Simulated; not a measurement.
# Ba2YbReO6, LDA: a self-consistent calculation at fixed positions

Program: an electronic-structure code (development build), plane waves with its own PAW datasets. The cell is strained, with displaced atoms. It was generated, and needn't be a real material.

## Input

Lengths are in Å, energies in eV and positions fractional. Keys for the starting density, mixing and convergence are left out.

```yaml
crystal:
  lattice:
    - [-0.000542, 4.28646, 4.286466]
    - [4.286607, -0.000486, 4.286411]
    - [4.286169, 4.285966, -4.8e-05]
  atoms:
    - { symbol: Ba, position: [0.232299, 0.244606, 0.249521] }
    - { symbol: Ba, position: [0.743888, 0.768199, 0.743598] }
    - { symbol: Yb, position: [0.493591, 0.505902, 0.486618] }
    - { symbol: Re, position: [0.98993, 0.007583, 0.999443] }
    - { symbol: O, position: [0.772379, 0.246754, 0.230502] }
    - { symbol: O, position: [0.247766, 0.771229, 0.253623] }
    - { symbol: O, position: [0.243188, 0.759566, 0.731373] }
    - { symbol: O, position: [0.75387, 0.248544, 0.743178] }
    - { symbol: O, position: [0.254997, 0.258612, 0.762772] }
    - { symbol: O, position: [0.746789, 0.756781, 0.250969] }
kpoints:
  mp_grid: { grid: [4, 4, 4], shift: [0.0, 0.0, 0.0] }
magnetization:
  spin_polarized: false
scf:
  occupations: { method: fermi_dirac, width: 0.0768 }
  lower_state_search: "off"
hamiltonian:
  pseudopotentials: { kind: paw }
  xc: lda
basis:
  ecutwfc: 420
```

## Result

- Free energy: -39067.8936 eV per cell, -3906.7894 eV per atom (its zero depends on the PAW datasets)
- Energy extrapolated to zero smearing: -39067.8213 eV per cell
- Valence electrons: 95
- k-points at the start of the run: 36
- Spin: not polarised

Electrons near each atom are the smooth valence density's integral over a sphere (radii in Å: Ba 1.40, Yb 1.40, Re 1.40, O 0.95). The spheres may overlap, only waves up to 11 Å⁻¹ are summed, and the values aren't ionic charges.

| Atom | Electrons |
|---|---|
| Ba 1 | 7.33 |
| Ba 2 | 7.31 |
| Yb 3 | 22.60 |
| Re 4 | 13.40 |
| O 5 | 5.61 |
| O 6 | 5.61 |
| O 7 | 5.57 |
| O 8 | 5.57 |
| O 9 | 5.59 |
| O 10 | 5.58 |

Long-wave Fourier components of the smooth valence density, as the integral over the cell of the density times exp(-iG·r), in electrons:

| h k l | d, Å | Re | Im |
|---|---|---|---|
| 1 0 0 | 4.950 | -7.41 | -0.19 |
| 0 1 0 | 4.950 | -6.69 | 0.14 |
| 0 0 1 | 4.949 | -8.90 | -1.64 |
| 1 1 1 | 4.949 | -12.1 | -1.50 |
| 0 1 1 | 4.287 | 29.4 | -1.93 |
| 1 1 0 | 4.287 | 29.4 | -1.03 |
| 1 0 1 | 4.287 | 29.2 | 2.21 |
| 1 -1 0 | 3.031 | 22.5 | 3.10 |
| 1 0 -1 | 3.031 | 22.6 | 1.17 |
| 1 2 1 | 3.031 | 22.3 | 0.68 |
| 2 1 1 | 3.031 | 22.3 | 5.20 |
| 0 1 -1 | 3.031 | 22.2 | -3.40 |
| 1 1 2 | 3.031 | 22.3 | 1.18 |
| 1 -1 -1 | 2.585 | -8.02 | 1.06 |

This state isn't known to be the ground state.
